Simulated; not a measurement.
# N, r2SCAN: a self-consistent calculation at fixed positions

Program: an electronic-structure code (development build), plane waves with its own PAW datasets. The system is an isolated atom, molecule or cluster in a periodic box.

## Input

Lengths are in Å, energies in eV and positions fractional. Keys for the starting density, mixing and convergence are left out.

```yaml
crystal:
  lattice:
    - [8.660563, 0.0, 0.0]
    - [0.0, 9.103522, 0.0]
    - [0.0, 0.0, 11.291059]
  atoms:
    - { symbol: "N", position: [0.88117, 0.641595, 0.86915] }
kpoints:
  mp_grid: { grid: [1, 1, 1], shift: [0.0, 0.0, 0.0] }
magnetization:
  spin_polarized: false
scf:
  occupations: { method: fermi_dirac }
  lower_state_search: "off"
hamiltonian:
  pseudopotentials: { kind: paw }
  xc: r2scan
basis:
  ecutwfc: 500
```

## Result

- Free energy: -376.1282 eV per cell, -376.1282 eV per atom (its zero depends on the PAW datasets)
- Energy extrapolated to zero smearing: -375.9202 eV per cell
- Valence electrons: 5
- k-points at the start of the run: 1
- Spin: not polarised

Electrons near each atom are the smooth valence density's integral over a sphere (radii in Å: N 1.02). The spheres may overlap, only waves up to 11 Å⁻¹ are summed, and the values aren't ionic charges.

| Atom | Electrons |
|---|---|
| N 1 | 3.99 |

Long-wave Fourier components of the smooth valence density, as its integral over the cell times exp(-iG·r), in electrons:

| h k l | d, Å | Re | Im |
|---|---|---|---|
| 0 0 1 | 11.291 | 3.28 | 3.53 |
| 0 1 0 | 9.104 | -2.98 | 3.67 |
| 1 0 0 | 8.661 | 3.45 | 3.19 |
| 0 1 1 | 7.087 | -4.55 | 0.31 |
| 0 1 -1 | 7.087 | 0.64 | 4.52 |
| 1 0 1 | 6.872 | 0.01 | 4.53 |
| 1 0 -1 | 6.872 | 4.52 | -0.34 |
| 1 1 0 | 6.275 | -4.40 | 0.63 |
| 1 -1 0 | 6.275 | 0.29 | -4.44 |
| 0 0 2 | 5.646 | -0.32 | 4.32 |
| 1 1 1 | 5.485 | -3.34 | -2.70 |
| 1 1 -1 | 5.485 | -2.45 | 3.53 |
| 1 -1 1 | 5.485 | 3.33 | -2.71 |
| 1 -1 -1 | 5.485 | -2.95 | -3.12 |

This state isn't known to be the ground state.
